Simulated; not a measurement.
# Sb2Au4, a composed functional: a self-consistent calculation at fixed positions

Program: an electronic-structure code (development build), plane waves with its own PAW datasets. The cell is disordered. It was generated, and needn't be a real material.

## Input

Lengths are in Å, energies in eV and positions fractional. Keys for the starting density, mixing and convergence are left out.

```yaml
crystal:
  lattice:
    - [5.286182, 0.227845, -0.740376]
    - [0.103429, 4.070843, 0.253306]
    - [0.885968, -0.185275, 6.069585]
  atoms:
    - { symbol: Sb, position: [0.488118, 0.307716, 0.152341] }
    - { symbol: Sb, position: [0.856253, 0.773853, 0.227903] }
    - { symbol: Au, position: [0.636709, 0.913409, 0.629569] }
    - { symbol: Au, position: [0.277431, 0.443847, 0.558084] }
    - { symbol: Au, position: [0.239661, 0.84611, 0.919236] }
    - { symbol: Au, position: [0.885368, 0.37765, 0.857016] }
kpoints:
  mp_grid: { grid: [4, 5, 3], shift: [0.5, 0.5, 0.0] }
magnetization:
  spin_polarized: false
scf:
  occupations: { method: fermi_dirac }
  lower_state_search: "off"
hamiltonian:
  pseudopotentials: { kind: paw }
  xc: { exchange: rpw86, correlation: none }
basis:
  ecutwfc: 420
```

## Result

- Free energy: -65304.7938 eV per cell, -10884.1323 eV per atom (its zero depends on the PAW datasets)
- Energy extrapolated to zero smearing: -65304.7481 eV per cell
- Valence electrons: 106
- k-points at the start of the run: 30
- Spin: not polarised

Electrons near each atom are the smooth valence density's integral over a sphere (radii in Å: Sb 1.40, Au 1.40). The spheres may overlap, only waves up to 11 Å⁻¹ are summed, and the values aren't ionic charges.

| Atom | Electrons |
|---|---|
| Sb 1 | 13.17 |
| Sb 2 | 13.14 |
| Au 3 | 17.85 |
| Au 4 | 17.81 |
| Au 5 | 17.93 |
| Au 6 | 17.91 |

Long-wave Fourier components of the smooth valence density, as its integral over the cell times exp(-iG·r), in electrons:

| h k l | d, Å | Re | Im |
|---|---|---|---|
| 0 0 1 | 6.133 | 7.03 | 16.2 |
| 1 0 0 | 5.333 | -4.78 | -0.40 |
| 0 1 0 | 4.071 | -5.60 | 4.92 |
| 1 0 1 | 4.029 | 15.4 | 3.24 |
| 1 0 -1 | 4.020 | 6.53 | -3.52 |
| 0 1 1 | 3.447 | 3.31 | 0.78 |
| 0 1 -1 | 3.338 | 1.85 | -2.01 |
| 1 1 0 | 3.332 | -8.31 | 13.4 |
| 1 -1 0 | 3.147 | -5.76 | 2.69 |
| 0 0 2 | 3.067 | 0.23 | -9.11 |
| 1 1 1 | 2.965 | 36.7 | -20.5 |
| 1 1 -1 | 2.892 | -0.28 | -18.6 |
| 1 -1 -1 | 2.830 | 3.42 | -4.72 |
| 1 -1 1 | 2.772 | -33.5 | -48.5 |

This state isn't known to be the ground state.
